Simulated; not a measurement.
# SiPt3Mg2, PBE: a self-consistent calculation at fixed positions

Program: an electronic-structure code (development build), plane waves with its own PAW datasets. The system is an isolated atom, molecule or cluster in a periodic box.

## Input

Lengths are in Å, energies in eV and positions fractional. Keys for the starting density, mixing and convergence are left out.

```yaml
crystal:
  lattice:
    - [13.32477, 0.0, 0.0]
    - [0.0, 15.280368, 0.0]
    - [0.0, 0.0, 14.928495]
  atoms:
    - { symbol: Si, position: [0.509942712, 0.505905619, 0.454071898] }
    - { symbol: Pt, position: [0.514542604, 0.669167284, 0.492048989] }
    - { symbol: Pt, position: [0.379387073, 0.414308615, 0.521087743] }
    - { symbol: Mg, position: [0.513264891, 0.367105514, 0.66136938] }
    - { symbol: Pt, position: [0.620612927, 0.446239978, 0.33863062] }
    - { symbol: Mg, position: [0.5613668, 0.330832716, 0.47727324] }
kpoints:
  mp_grid: { grid: [1, 1, 1], shift: [0.0, 0.0, 0.0] }
magnetization:
  spin_polarized: false
scf:
  occupations: { method: fermi_dirac }
  lower_state_search: "off"
hamiltonian:
  pseudopotentials: { kind: paw }
  xc: pbe
basis:
  ecutwfc: 420
```

## Result

- Free energy: -42043.4857 eV per cell, -7007.2476 eV per atom (its zero depends on the PAW datasets)
- Energy extrapolated to zero smearing: -42043.3952 eV per cell
- Valence electrons: 78
- k-points at the start of the run: 1
- Spin: not polarised

Electrons near each atom are the smooth valence density's integral over a sphere (radii in Å: Si 1.40, Pt 1.40, Mg 1.40). The spheres may overlap, only waves up to 11 Å⁻¹ are summed, and the values aren't ionic charges.

| Atom | Electrons |
|---|---|
| Si 1 | 3.10 |
| Pt 2 | 16.65 |
| Pt 3 | 16.79 |
| Mg 4 | 8.71 |
| Pt 5 | 16.75 |
| Mg 6 | 8.75 |

Long-wave Fourier components of the smooth valence density, as its integral over the cell times exp(-iG·r), in electrons:

| h k l | d, Å | Re | Im |
|---|---|---|---|
| 0 1 0 | 15.280 | -55.6 | -14.8 |
| 0 0 1 | 14.928 | -62.9 | -7.86 |
| 1 0 0 | 13.325 | -65.2 | 6.23 |
| 0 1 1 | 10.678 | 45.2 | 17.1 |
| 0 1 -1 | 10.678 | 41.5 | -0.20 |
| 1 1 0 | 10.043 | 45.2 | 5.74 |
| 1 -1 0 | 10.043 | 44.9 | -14.2 |
| 1 0 1 | 9.941 | 64.6 | 3.88 |
| 1 0 -1 | 9.941 | 41.6 | -4.40 |
| 1 1 1 | 8.333 | -46.8 | -14.8 |
| 1 1 -1 | 8.333 | -20.2 | 3.27 |
| 1 -1 1 | 8.333 | -44.9 | 2.20 |
| 1 -1 -1 | 8.333 | -29.8 | 4.86 |
| 0 2 0 | 7.640 | 9.62 | 27.4 |

This state isn't known to be the ground state.
